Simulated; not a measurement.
# Ge6Lu6Ir4, RPBE: a self-consistent calculation at fixed positions

Program: an electronic-structure code (development build), plane waves with its own PAW datasets. The cell is strained, with displaced atoms. It was generated, and needn't be a real material.

## Input

Lengths are in Å, energies in eV and positions fractional. Keys for the starting density, mixing and convergence are left out.

```yaml
crystal:
  lattice:
    - [4.380044, -0.111912, 0.023581]
    - [2.323725, -4.950351, -0.06411]
    - [-0.077345, -0.208376, -14.134341]
  atoms:
    - { symbol: Ge, position: [0.80765, 0.302486, 0.763337] }
    - { symbol: Ge, position: [0.129244, 0.688205, 0.256489] }
    - { symbol: Lu, position: [0.436234, 0.156046, 0.88685] }
    - { symbol: Lu, position: [0.544505, 0.856782, 0.390863] }
    - { symbol: Lu, position: [0.576728, 0.862731, 0.107342] }
    - { symbol: Lu, position: [0.399624, 0.138207, 0.605822] }
    - { symbol: Ir, position: [0.707412, 0.582586, 0.895582] }
    - { symbol: Ir, position: [0.309988, 0.405964, 0.395061] }
    - { symbol: Ir, position: [0.301983, 0.388675, 0.10206] }
    - { symbol: Ir, position: [0.715033, 0.618787, 0.597509] }
    - { symbol: Ge, position: [0.093136, 0.780754, 0.95684] }
    - { symbol: Ge, position: [0.841704, 0.233138, 0.461191] }
    - { symbol: Ge, position: [0.877055, 0.228394, 0.024981] }
    - { symbol: Ge, position: [0.162273, 0.763823, 0.535267] }
    - { symbol: Lu, position: [0.124788, 0.711144, 0.750216] }
    - { symbol: Lu, position: [0.869175, 0.276277, 0.254333] }
kpoints:
  mp_grid: { grid: [5, 4, 2], shift: [0.5, 0.0, 0.0] }
magnetization:
  spin_polarized: false
scf:
  occupations: { method: gaussian, width: 0.1418 }
  lower_state_search: "off"
hamiltonian:
  pseudopotentials: { kind: paw }
  xc: rpbe
basis:
  ecutwfc: 420
```

## Result

- Free energy: -162078.3440 eV per cell, -10129.8965 eV per atom (its zero depends on the PAW datasets)
- Energy extrapolated to zero smearing: -162078.3078 eV per cell
- Valence electrons: 302
- k-points at the start of the run: 22
- Spin: not polarised

Electrons near each atom are the smooth valence density's integral over a sphere (radii in Å: Ge 1.40, Lu 1.40, Ir 1.40). The spheres may overlap, only waves up to 11 Å⁻¹ are summed, and the values aren't ionic charges.

| Atom | Electrons |
|---|---|
| Ge 1 | 13.30 |
| Ge 2 | 13.29 |
| Lu 3 | 23.03 |
| Lu 4 | 23.01 |
| Lu 5 | 22.98 |
| Lu 6 | 23.02 |
| Ir 7 | 16.26 |
| Ir 8 | 16.30 |
| Ir 9 | 16.10 |
| Ir 10 | 16.19 |
| Ge 11 | 13.28 |
| Ge 12 | 13.43 |
| Ge 13 | 13.32 |
| Ge 14 | 13.41 |
| Lu 15 | 22.92 |
| Lu 16 | 22.89 |

Long-wave Fourier components of the smooth valence density, as its integral over the cell times exp(-iG·r), in electrons:

| h k l | d, Å | Re | Im |
|---|---|---|---|
| 0 0 1 | 14.129 | -0.75 | 1.07 |
| 0 0 2 | 7.064 | 10.6 | 8.80 |
| 0 1 0 | 4.888 | -2.48 | -2.16 |
| 0 0 3 | 4.710 | -2.27 | 2.71 |
| 0 1 1 | 4.663 | -7.38 | -6.69 |
| 0 1 -1 | 4.576 | 6.58 | -4.09 |
| 0 1 2 | 4.078 | 24.9 | -4.89 |
| 1 1 0 | 4.075 | -15.3 | 3.04 |
| 0 1 -2 | 3.963 | 14.8 | 5.37 |
| 1 1 1 | 3.917 | -15.6 | 7.41 |
| 1 0 0 | 3.917 | -17.1 | 0.37 |
| 1 1 -1 | 3.914 | 13.5 | 6.55 |
| 1 0 -1 | 3.797 | -5.34 | 7.37 |
| 1 0 1 | 3.752 | 14.7 | 8.80 |

This state isn't known to be the ground state.
